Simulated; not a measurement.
# NEr3In, r2SCAN: a self-consistent calculation at fixed positions

Program: an electronic-structure code (development build), plane waves with its own PAW datasets. The cell is strained, with displaced atoms. It was generated, and needn't be a real material.

## Input

Lengths are in Å, energies in eV and positions fractional. Keys for the starting density, mixing and convergence are left out.

```yaml
crystal:
  lattice:
    - [4.711743, -0.021837, -0.026446]
    - [-0.021837, 4.646635, -0.018793]
    - [-0.026446, -0.018793, 4.67137]
  atoms:
    - { symbol: "N", position: [0.526146, 0.492294, 0.5022] }
    - { symbol: Er, position: [0.471411, 0.516429, 0.937559] }
    - { symbol: Er, position: [0.984048, 0.520279, 0.46984] }
    - { symbol: Er, position: [0.512306, 0.993934, 0.521041] }
    - { symbol: In, position: [0.035495, 0.971164, 0.017076] }
kpoints:
  mp_grid: { grid: [4, 4, 4], shift: [0.5, 0.5, 0.0] }
magnetization:
  spin_polarized: false
scf:
  occupations: { method: fermi_dirac }
  lower_state_search: standard
hamiltonian:
  pseudopotentials: { kind: paw }
  xc: r2scan
basis:
  ecutwfc: 500
```

## Result

- Free energy: -42290.8125 eV per cell, -8458.1625 eV per atom (its zero depends on the PAW datasets)
- Energy extrapolated to zero smearing: -42290.2932 eV per cell
- Valence electrons: 84
- k-points at the start of the run: 32
- Spin: not polarised

Electrons near each atom are the smooth valence density's integral over a sphere (radii in Å: N 1.02, Er 1.40, In 1.40). The spheres may overlap, only waves up to 11 Å⁻¹ are summed, and the values aren't ionic charges.

| Atom | Electrons |
|---|---|
| N 1 | 5.04 |
| Er 2 | 20.30 |
| Er 3 | 20.18 |
| Er 4 | 20.16 |
| In 5 | 11.68 |

Long-wave Fourier components of the smooth valence density, as its integral over the cell times exp(-iG·r), in electrons:

| h k l | d, Å | Re | Im |
|---|---|---|---|
| 1 0 0 | 4.711 | -12.2 | -1.57 |
| 0 0 1 | 4.671 | -13.1 | 4.88 |
| 0 1 0 | 4.646 | -12.1 | 6.49 |
| 1 0 -1 | 3.336 | -3.07 | 3.97 |
| 1 -1 0 | 3.324 | -4.23 | -1.49 |
| 0 1 -1 | 3.308 | -2.40 | 2.55 |
| 1 0 1 | 3.299 | -1.12 | -19.3 |
| 1 1 0 | 3.293 | -3.40 | 1.38 |
| 0 1 1 | 3.281 | -2.72 | -1.27 |
| 1 -1 -1 | 2.711 | 43.9 | -2.11 |
| 1 1 -1 | 2.709 | 43.1 | -5.07 |
| 1 -1 1 | 2.705 | 38.8 | 8.01 |
| 1 1 1 | 2.674 | 41.9 | 5.37 |
| 2 0 0 | 2.356 | 43.0 | 1.34 |

This state isn't known to be the ground state.
